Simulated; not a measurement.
# Cl2Bi4O8Yb2, a composed functional: a self-consistent calculation at fixed positions

Program: an electronic-structure code (development build), plane waves with its own PAW datasets. The cell is a slab in vacuum. It was generated, and needn't be a real material.

## Input

Lengths are in Å, energies in eV and positions fractional. Keys for the starting density, mixing and convergence are left out.

```yaml
crystal:
  lattice:
    - [8.742458, 0.0, 0.0]
    - [0.001069, 3.781096, 0.0]
    - [0.0, 0.0, 22.78023855]
  atoms:
    - { symbol: Cl, position: [0.491986, 0.978095, 0.37856207] }
    - { symbol: Cl, position: [0.497537, 0.021223, 0.54501713] }
    - { symbol: Bi, position: [0.72595, 0.524641, 0.45777518] }
    - { symbol: Bi, position: [0.714555, 0.498518, 0.62326487] }
    - { symbol: Bi, position: [0.275706, 0.493168, 0.46393651] }
    - { symbol: Bi, position: [0.281901, 0.482667, 0.62683134] }
    - { symbol: O, position: [0.853779, 0.486464, 0.37531089] }
    - { symbol: O, position: [0.850867, 0.514287, 0.53682986] }
    - { symbol: O, position: [0.840336, 0.019734, 0.45931804] }
    - { symbol: O, position: [0.846696, 0.005726, 0.62686958] }
    - { symbol: O, position: [0.148302, 0.513029, 0.37658295] }
    - { symbol: O, position: [0.144915, 0.502176, 0.54179716] }
    - { symbol: O, position: [0.144233, 0.977272, 0.45891926] }
    - { symbol: O, position: [0.165379, 0.998248, 0.62360825] }
    - { symbol: Yb, position: [0.015301, 0.008723, 0.37313042] }
    - { symbol: Yb, position: [0.002036, 0.995618, 0.54293734] }
kpoints:
  mp_grid: { grid: [2, 5, 1], shift: [0.5, 0.0, 0.0] }
magnetization:
  spin_polarized: false
scf:
  occupations: { method: gaussian, width: 0.2794 }
  lower_state_search: standard
hamiltonian:
  pseudopotentials: { kind: paw }
  xc: { exchange: r2scan, correlation: pbe }
efield:
  axis: 3
  dipole_correction: true
basis:
  ecutwfc: 500
```

## Result

- Free energy: -83965.8496 eV per cell, -5247.8656 eV per atom (its zero depends on the PAW datasets)
- Energy extrapolated to zero smearing: -83965.5960 eV per cell
- Valence electrons: 170
- k-points at the start of the run: 5
- Spin: not polarised

Electrons near each atom are the smooth valence density's integral over a sphere (radii in Å: Cl 1.28, Bi 1.40, O 0.95, Yb 1.40). The spheres may overlap, only waves up to 11 Å⁻¹ are summed, and the values aren't ionic charges.

| Atom | Electrons |
|---|---|
| Cl 1 | 6.16 |
| Cl 2 | 6.21 |
| Bi 3 | 12.88 |
| Bi 4 | 12.63 |
| Bi 5 | 12.76 |
| Bi 6 | 12.72 |
| O 7 | 5.62 |
| O 8 | 5.76 |
| O 9 | 5.79 |
| O 10 | 5.66 |
| O 11 | 5.66 |
| O 12 | 5.79 |
| O 13 | 5.79 |
| O 14 | 5.72 |
| Yb 15 | 22.00 |
| Yb 16 | 22.17 |

Long-wave Fourier components of the smooth valence density, as its integral over the cell times exp(-iG·r), in electrons:

| h k l | d, Å | Re | Im |
|---|---|---|---|
| 0 0 1 | 22.780 | -141 | -0.01 |
| 0 0 2 | 11.390 | 71.1 | -0.20 |
| 1 0 0 | 8.742 | 49.2 | -2.73 |
| 1 0 1 | 8.162 | -41.6 | -8.51 |
| 1 0 -1 | 8.162 | -40.4 | 12.2 |
| 0 0 3 | 7.593 | -0.37 | 1.27 |
| 1 0 2 | 6.935 | 22.0 | 11.6 |
| 1 0 -2 | 6.935 | 20.5 | -11.5 |
| 1 0 3 | 5.733 | -0.88 | -2.38 |
| 1 0 -3 | 5.733 | -0.65 | -0.90 |
| 0 0 4 | 5.695 | -36.0 | -3.59 |
| 1 0 4 | 4.772 | -11.2 | -15.1 |
| 1 0 -4 | 4.772 | -9.13 | 18.5 |
| 0 0 5 | 4.556 | 29.1 | 6.36 |

This state isn't known to be the ground state.
